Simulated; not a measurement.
# O2, PBE: a self-consistent calculation at fixed positions

Program: an electronic-structure code (development build), plane waves with its own PAW datasets. The system is an isolated atom, molecule or cluster in a periodic box.

## Input

Lengths are in Å, energies in eV and positions fractional. Keys for the starting density, mixing and convergence are left out.

```yaml
crystal:
  lattice:
    - [6.300681, 0.0, 0.0]
    - [0.0, 7.11179, 0.0]
    - [0.0, 0.0, 7.962444]
  atoms:
    - { symbol: O, position: [0.724731, 0.807942, 0.842127] }
    - { symbol: O, position: [0.790933, 0.960044, 0.904327] }
kpoints:
  mp_grid: { grid: [1, 1, 1], shift: [0.0, 0.0, 0.0] }
magnetization:
  spin_polarized: false
scf:
  occupations: { method: fermi_dirac }
  lower_state_search: "off"
hamiltonian:
  pseudopotentials: { kind: paw }
  xc: pbe
basis:
  ecutwfc: 420
```

## Result

- Free energy: -1129.0215 eV per cell, -564.5107 eV per atom (its zero depends on the PAW datasets)
- Energy extrapolated to zero smearing: -1128.8829 eV per cell
- Valence electrons: 12
- k-points at the start of the run: 1
- Spin: not polarised

Electrons near each atom are the smooth valence density's integral over a sphere (radii in Å: O 0.95). The spheres may overlap, only waves up to 11 Å⁻¹ are summed, and the values aren't ionic charges.

| Atom | Electrons |
|---|---|
| O 1 | 5.73 |
| O 2 | 5.73 |

Long-wave Fourier components of the smooth valence density, as its integral over the cell times exp(-iG·r), in electrons:

| h k l | d, Å | Re | Im |
|---|---|---|---|
| 0 0 1 | 7.962 | 7.79 | 7.97 |
| 0 1 0 | 7.112 | 7.41 | 6.62 |
| 1 0 0 | 6.301 | 0.53 | 10.8 |
| 0 1 1 | 5.304 | 0.38 | 8.26 |
| 0 1 -1 | 5.304 | 10.2 | -0.69 |
| 1 0 1 | 4.941 | -6.53 | 7.05 |
| 1 0 -1 | 4.941 | 7.83 | 6.93 |
| 1 1 0 | 4.716 | -4.99 | 6.18 |
| 1 -1 0 | 4.716 | 6.98 | 7.08 |
| 1 1 1 | 4.058 | -6.14 | 0.58 |
| 1 1 -1 | 4.058 | 1.01 | 8.58 |
| 1 -1 1 | 4.058 | -0.18 | 9.78 |
| 1 -1 -1 | 4.058 | 8.75 | -0.03 |
| 0 0 2 | 3.981 | -0.20 | 8.99 |

This state isn't known to be the ground state.
